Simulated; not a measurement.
# Cu, LDA: a self-consistent calculation at fixed positions

Program: an electronic-structure code (development build), plane waves with its own PAW datasets. The system is an isolated atom, molecule or cluster in a periodic box.

## Input

Lengths are in Å, energies in eV and positions fractional. Keys for the starting density, mixing and convergence are left out.

```yaml
crystal:
  lattice:
    - [9.359423, 0.0, 0.0]
    - [0.0, 11.92049, 0.0]
    - [0.0, 0.0, 9.448396]
  atoms:
    - { symbol: Cu, position: [0.588057, 0.361948, 0.94755] }
kpoints:
  mp_grid: { grid: [1, 1, 1], shift: [0.0, 0.0, 0.0] }
magnetization:
  spin_polarized: false
scf:
  occupations: { method: fermi_dirac, width: 0.0141 }
  lower_state_search: "off"
hamiltonian:
  pseudopotentials: { kind: paw }
  xc: lda
basis:
  ecutwfc: 420
```

## Result

- Free energy: -6550.9826 eV per cell, -6550.9826 eV per atom (its zero depends on the PAW datasets)
- Energy extrapolated to zero smearing: -6550.9728 eV per cell
- Valence electrons: 19
- k-points at the start of the run: 1
- Spin: not polarised

Electrons near each atom are the smooth valence density's integral over a sphere (radii in Å: Cu 1.40). The spheres may overlap, only waves up to 11 Å⁻¹ are summed, and the values aren't ionic charges.

| Atom | Electrons |
|---|---|
| Cu 1 | 17.93 |

Long-wave Fourier components of the smooth valence density, as its integral over the cell times exp(-iG·r), in electrons:

| h k l | d, Å | Re | Im |
|---|---|---|---|
| 0 1 0 | 11.921 | -12.0 | -14.2 |
| 0 0 1 | 9.448 | 17.4 | 5.95 |
| 1 0 0 | 9.359 | -15.6 | 9.66 |
| 0 1 1 | 7.404 | -6.58 | -16.8 |
| 0 1 -1 | 7.404 | -15.5 | -9.23 |
| 1 1 0 | 7.362 | 17.1 | 5.57 |
| 1 -1 0 | 7.362 | 2.69 | -17.8 |
| 1 0 1 | 6.649 | -17.4 | 3.95 |
| 1 0 -1 | 6.649 | -11.3 | 13.8 |
| 0 2 0 | 5.960 | -2.87 | 17.3 |
| 1 1 1 | 5.807 | 14.0 | 10.5 |
| 1 1 -1 | 5.807 | 17.5 | -0.27 |
| 1 -1 1 | 5.807 | 8.07 | -15.5 |
| 1 -1 -1 | 5.807 | -3.12 | -17.2 |

This state isn't known to be the ground state.
